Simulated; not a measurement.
# CsF3Pb, PBEsol: a self-consistent calculation at fixed positions

Program: an electronic-structure code (development build), plane waves with its own PAW datasets. The cell is strained, with displaced atoms. It was generated, and needn't be a real material.

## Input

Lengths are in Å, energies in eV and positions fractional. Keys for the starting density, mixing and convergence are left out.

```yaml
crystal:
  lattice:
    - [4.806774, -0.001497, 0.121756]
    - [-0.001497, 4.754556, -0.071883]
    - [0.121756, -0.071883, 4.673997]
  atoms:
    - { symbol: Cs, position: [0.520844, 0.498483, 0.48727] }
    - { symbol: F, position: [0.504932, 0.042383, 0.994204] }
    - { symbol: F, position: [0.986676, 0.515491, 0.969316] }
    - { symbol: F, position: [0.052405, 0.945334, 0.48803] }
    - { symbol: Pb, position: [0.020876, 0.998089, 0.995643] }
kpoints:
  mp_grid: { grid: [4, 4, 4], shift: [0.0, 0.5, 0.0] }
magnetization:
  spin_polarized: false
scf:
  occupations: { method: cold, width: 0.0505 }
  lower_state_search: "off"
hamiltonian:
  pseudopotentials: { kind: paw }
  xc: pbesol
basis:
  ecutwfc: 420
```

## Result

- Free energy: -19746.0237 eV per cell, -3949.2047 eV per atom (its zero depends on the PAW datasets)
- Energy extrapolated to zero smearing: -19746.0237 eV per cell
- Valence electrons: 44
- k-points at the start of the run: 32
- Spin: not polarised

Electrons near each atom are the smooth valence density's integral over a sphere (radii in Å: Cs 1.40, F 0.96, Pb 1.40). The spheres may overlap, only waves up to 11 Å⁻¹ are summed, and the values aren't ionic charges.

| Atom | Electrons |
|---|---|
| Cs 1 | 6.68 |
| F 2 | 6.66 |
| F 3 | 6.67 |
| F 4 | 6.67 |
| Pb 5 | 11.89 |

Long-wave Fourier components of the smooth valence density, as the integral over the cell of the density times exp(-iG·r), in electrons:

| h k l | d, Å | Re | Im |
|---|---|---|---|
| 1 0 0 | 4.802 | 10.9 | -1.97 |
| 0 1 0 | 4.753 | 10.7 | 1.16 |
| 0 0 1 | 4.668 | 11.2 | 0.84 |
| 1 0 1 | 3.436 | 6.27 | 2.02 |
| 0 1 -1 | 3.382 | 6.37 | -2.05 |
| 1 1 0 | 3.379 | 6.34 | 0.44 |
| 1 -1 0 | 3.377 | 5.04 | -7.76 |
| 0 1 1 | 3.281 | 6.24 | -3.63 |
| 1 0 -1 | 3.264 | 6.10 | 0.05 |
| 1 -1 1 | 2.814 | -10.1 | -0.99 |
| 1 1 1 | 2.756 | -11.1 | -0.58 |
| 1 1 -1 | 2.719 | -10.9 | 2.58 |
| 1 -1 -1 | 2.664 | -9.62 | 1.95 |
| 2 0 0 | 2.401 | 20.3 | -4.30 |

This state isn't known to be the ground state.
